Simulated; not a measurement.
# Hf2Ga2O6, PBEsol: a self-consistent calculation at fixed positions

Program: an electronic-structure code (development build), plane waves with its own PAW datasets. The cell is a known structure type with other elements put in, at an estimated volume. It was generated, and needn't be a real material.

## Input

Lengths are in Å, energies in eV and positions fractional. Keys for the starting density, mixing and convergence are left out.

```yaml
crystal:
  lattice:
    - [0.0, -2.993008, 4.366603]
    - [2.471042, -1.688796, -4.366603]
    - [3.199704, 1.688796, 4.366603]
  atoms:
    - { symbol: Hf, position: [0.6383, 0.3617, 0.0851] }
    - { symbol: Hf, position: [0.3617, 0.6383, 0.9149] }
    - { symbol: Ga, position: [0.8488, 0.1512, 0.4536] }
    - { symbol: Ga, position: [0.1512, 0.8488, 0.5464] }
    - { symbol: O, position: [0.04, 0.557, 0.744] }
    - { symbol: O, position: [0.443, 0.227, 0.744] }
    - { symbol: O, position: [0.773, 0.96, 0.744] }
    - { symbol: O, position: [0.96, 0.443, 0.256] }
    - { symbol: O, position: [0.557, 0.773, 0.256] }
    - { symbol: O, position: [0.227, 0.04, 0.256] }
kpoints:
  mp_grid: { grid: [4, 4, 4], shift: [0.0, 0.0, 0.0] }
magnetization:
  spin_polarized: false
scf:
  occupations: { method: tetrahedron }
  lower_state_search: "off"
hamiltonian:
  pseudopotentials: { kind: paw }
  xc: pbesol
basis:
  ecutwfc: 420
```

## Result

- Free energy: -42055.3343 eV per cell, -4205.5334 eV per atom (its zero depends on the PAW datasets)
- Valence electrons: 114
- k-points at the start of the run: 14
- Spin: not polarised

Electrons near each atom are the smooth valence density's integral over a sphere (radii in Å: Hf 1.40, Ga 1.40, O 0.95). The spheres may overlap, only waves up to 11 Å⁻¹ are summed, and the values aren't ionic charges.

| Atom | Electrons |
|---|---|
| Hf 1 | 24.25 |
| Hf 2 | 24.25 |
| Ga 3 | 12.54 |
| Ga 4 | 12.54 |
| O 5 | 5.72 |
| O 6 | 5.72 |
| O 7 | 5.72 |
| O 8 | 5.72 |
| O 9 | 5.72 |
| O 10 | 5.72 |

Long-wave Fourier components of the smooth valence density, as its integral over the cell times exp(-iG·r), in electrons:

| h k l | d, Å | Re | Im |
|---|---|---|---|
| 0 0 1 | 4.777 | 15.2 | 0.00 |
| 0 1 0 | 4.367 | -12.8 | 0.00 |
| 1 0 0 | 4.367 | -12.8 | 0.00 |
| 1 -1 1 | 4.367 | -12.8 | 0.00 |
| 0 1 -1 | 3.862 | -17.2 | 0.00 |
| 1 0 1 | 3.862 | -17.2 | 0.00 |
| 1 -1 0 | 3.862 | -17.2 | 0.00 |
| 0 1 1 | 2.823 | -42.0 | 0.00 |
| 1 0 -1 | 2.823 | -42.0 | 0.00 |
| 1 -1 2 | 2.823 | -42.0 | 0.00 |
| 1 1 0 | 2.647 | 37.1 | 0.00 |
| 1 -2 1 | 2.647 | 37.1 | 0.00 |
| 2 -1 1 | 2.647 | 37.1 | 0.00 |
| 0 1 -2 | 2.430 | 10.2 | 0.00 |

This state isn't known to be the ground state.
